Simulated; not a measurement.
# Pa, PBE: a self-consistent calculation at fixed positions

Program: an electronic-structure code (development build), plane waves with its own PAW datasets. The cell matches entry 2310022 of the Crystallography Open Database, at 1.040 times its volume per atom.

## Input

Lengths are in Å, energies in eV and positions fractional. Keys for the starting density, mixing and convergence are left out.

```yaml
crystal:
  lattice:
    - [-1.988516, 1.988516, 1.640462]
    - [1.988516, -1.988516, 1.640462]
    - [1.988516, 1.988516, -1.640462]
  atoms:
    - { symbol: Pa, position: [0.0, 0.0, 0.0] }
kpoints:
  mp_grid: { grid: [7, 7, 6], shift: [0.5, 0.5, 0.0] }
magnetization:
  spin_polarized: false
scf:
  occupations: { method: fermi_dirac }
  lower_state_search: "off"
hamiltonian:
  pseudopotentials: { kind: paw }
  xc: pbe
basis:
  ecutwfc: 420
```

## Result

- Free energy: -13647.8251 eV per cell, -13647.8251 eV per atom (its zero depends on the PAW datasets)
- Energy extrapolated to zero smearing: -13647.7832 eV per cell
- Valence electrons: 13
- k-points at the start of the run: 88
- Spin: not polarised

Electrons near each atom are the smooth valence density's integral over a sphere (radii in Å: Pa 1.40). The spheres may overlap, only waves up to 11 Å⁻¹ are summed, and the values aren't ionic charges.

| Atom | Electrons |
|---|---|
| Pa 1 | 9.95 |

Long-wave Fourier components of the smooth valence density, as its integral over the cell times exp(-iG·r), in electrons:

| h k l | d, Å | Re | Im |
|---|---|---|---|
| 0 0 1 | 2.812 | 4.09 | 0.00 |
| 1 -1 0 | 2.812 | 4.09 | 0.00 |
| 0 1 0 | 2.531 | 3.21 | 0.00 |
| 0 1 -1 | 2.531 | 3.20 | 0.00 |
| 1 0 0 | 2.531 | 3.21 | 0.00 |
| 1 0 -1 | 2.531 | 3.20 | 0.00 |
| 1 -1 1 | 1.988 | 1.55 | 0.00 |
| 1 -1 -1 | 1.988 | 1.55 | 0.00 |
| 1 1 -1 | 1.641 | 0.62 | 0.00 |
| 0 1 1 | 1.564 | 0.40 | 0.00 |
| 0 1 -2 | 1.564 | 0.41 | 0.00 |
| 1 0 -2 | 1.564 | 0.41 | 0.00 |
| 1 -2 0 | 1.564 | 0.40 | 0.00 |
| 1 -2 1 | 1.564 | 0.40 | 0.00 |

This state isn't known to be the ground state.
